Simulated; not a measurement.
# Cu2Pd4S8, r2SCAN: a self-consistent calculation at fixed positions

Program: an electronic-structure code (development build), plane waves with its own PAW datasets. The cell is a known structure type with other elements put in, then strained and with its atoms displaced. It was generated, and needn't be a real material.

## Input

Lengths are in Å, energies in eV and positions fractional. Keys for the starting density, mixing and convergence are left out.

```yaml
crystal:
  lattice:
    - [0.071378, 5.159914, 5.106056]
    - [5.114382, 0.121193, 5.056241]
    - [5.093341, 5.089057, 0.142235]
  atoms:
    - { symbol: Cu, position: [0.007824, 0.009815, 0.999587] }
    - { symbol: Cu, position: [0.246174, 0.242186, 0.262992] }
    - { symbol: Pd, position: [0.606743, 0.630218, 0.622257] }
    - { symbol: Pd, position: [0.129846, 0.631425, 0.628958] }
    - { symbol: Pd, position: [0.629322, 0.609769, 0.122239] }
    - { symbol: Pd, position: [0.633471, 0.121432, 0.631436] }
    - { symbol: S, position: [0.374279, 0.371045, 0.384512] }
    - { symbol: S, position: [0.409998, 0.854813, 0.86509] }
    - { symbol: S, position: [0.394809, 0.375543, 0.857683] }
    - { symbol: S, position: [0.888236, 0.397103, 0.855231] }
    - { symbol: S, position: [0.839468, 0.402497, 0.377467] }
    - { symbol: S, position: [0.867236, 0.869837, 0.8686] }
    - { symbol: S, position: [0.382711, 0.866049, 0.368285] }
    - { symbol: S, position: [0.864595, 0.864743, 0.416216] }
kpoints:
  mp_grid: { grid: [3, 3, 3], shift: [0.0, 0.5, 0.5] }
magnetization:
  spin_polarized: false
scf:
  occupations: { method: fermi_dirac }
  lower_state_search: "off"
hamiltonian:
  pseudopotentials: { kind: paw }
  xc: r2scan
basis:
  ecutwfc: 500
```

## Result

- Free energy: -48455.9688 eV per cell, -3461.1406 eV per atom (its zero depends on the PAW datasets)
- Energy extrapolated to zero smearing: -48455.8598 eV per cell
- Valence electrons: 158
- k-points at the start of the run: 14
- Spin: not polarised

Electrons near each atom are the smooth valence density's integral over a sphere (radii in Å: Cu 1.40, Pd 1.40, S 1.32). The spheres may overlap, only waves up to 11 Å⁻¹ are summed, and the values aren't ionic charges.

| Atom | Electrons |
|---|---|
| Cu 1 | 18.56 |
| Cu 2 | 18.76 |
| Pd 3 | 17.45 |
| Pd 4 | 17.39 |
| Pd 5 | 17.41 |
| Pd 6 | 17.42 |
| S 7 | 5.28 |
| S 8 | 5.37 |
| S 9 | 5.38 |
| S 10 | 5.35 |
| S 11 | 5.38 |
| S 12 | 5.32 |
| S 13 | 5.39 |
| S 14 | 5.34 |

Long-wave Fourier components of the smooth valence density, as its integral over the cell times exp(-iG·r), in electrons:

| h k l | d, Å | Re | Im |
|---|---|---|---|
| 1 1 1 | 5.957 | -8.43 | -6.34 |
| 1 0 0 | 5.846 | -7.24 | 5.34 |
| 0 1 0 | 5.769 | -5.80 | 5.63 |
| 0 0 1 | 5.736 | -7.51 | 7.76 |
| 0 1 1 | 5.067 | -2.88 | -0.59 |
| 1 0 1 | 5.061 | 0.57 | 0.61 |
| 1 1 0 | 5.007 | 2.14 | -3.05 |
| 2 1 1 | 3.629 | 31.5 | -6.04 |
| 1 1 2 | 3.598 | 31.3 | -7.69 |
| 1 2 1 | 3.594 | 30.7 | -2.14 |
| 1 -1 0 | 3.564 | 31.3 | 0.57 |
| 1 0 -1 | 3.530 | 31.2 | 1.69 |
| 0 1 -1 | 3.494 | 30.9 | -1.56 |
| 2 1 2 | 3.095 | 32.3 | -30.1 |

This state isn't known to be the ground state.
